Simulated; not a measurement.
# Os, r2SCAN: a self-consistent calculation at fixed positions

Program: an electronic-structure code (development build), plane waves with its own PAW datasets. The system is an isolated atom, molecule or cluster in a periodic box.

## Input

Lengths are in Å, energies in eV and positions fractional. Keys for the starting density, mixing and convergence are left out.

```yaml
crystal:
  lattice:
    - [8.947031, 0.0, 0.0]
    - [0.0, 9.087041, 0.0]
    - [0.0, 0.0, 8.86282]
  atoms:
    - { symbol: Os, position: [0.5, 0.5, 0.5], spin: 4.0 }
kpoints:
  mp_grid: { grid: [1, 1, 1], shift: [0.0, 0.0, 0.0] }
magnetization:
  spin_polarized: true
scf:
  occupations: { method: fermi_dirac, width: 0.0317 }
hamiltonian:
  pseudopotentials: { kind: paw }
  xc: r2scan
basis:
  ecutwfc: 500
```

## Result

- Free energy: -11389.5238 eV per cell, -11389.5238 eV per atom (its zero depends on the PAW datasets)
- Energy extrapolated to zero smearing: -11389.5238 eV per cell
- Valence electrons: 16
- k-points at the start of the run: 1 (the crystal's symmetry wasn't imposed)
- Spin: collinear
- Total spin moment of the cell: about 4.0 μB

Electrons near each atom are the smooth valence density's integral over a sphere (radii in Å: Os 1.40). The spheres may overlap, only waves up to 11 Å⁻¹ are summed, and the values aren't ionic charges. The spin moments are the program's own, from other spheres that don't overlap.

| Atom | Electrons | Spin moment, μB |
|---|---|---|
| Os 1 | 14.07 | 4.00 |

Long-wave Fourier components of the smooth valence density, as its integral over the cell times exp(-iG·r), in electrons:

| h k l | d, Å | Re | Im |
|---|---|---|---|
| 0 1 0 | 9.087 | -14.9 | 0.00 |
| 1 0 0 | 8.947 | -14.8 | 0.00 |
| 0 0 1 | 8.863 | -14.8 | 0.00 |
| 1 1 0 | 6.375 | 14.0 | 0.00 |
| 1 -1 0 | 6.375 | 13.7 | 0.00 |
| 0 1 1 | 6.345 | 13.9 | 0.00 |
| 0 1 -1 | 6.345 | 13.7 | 0.00 |
| 1 0 1 | 6.296 | 13.8 | 0.00 |
| 1 0 -1 | 6.296 | 13.7 | 0.00 |
| 1 1 1 | 5.176 | -13.1 | 0.00 |
| 1 1 -1 | 5.176 | -12.9 | 0.00 |
| 1 -1 1 | 5.176 | -12.7 | 0.00 |
| 1 -1 -1 | 5.176 | -12.8 | 0.00 |
| 0 2 0 | 4.543 | 12.3 | 0.00 |

This state isn't known to be the ground state.
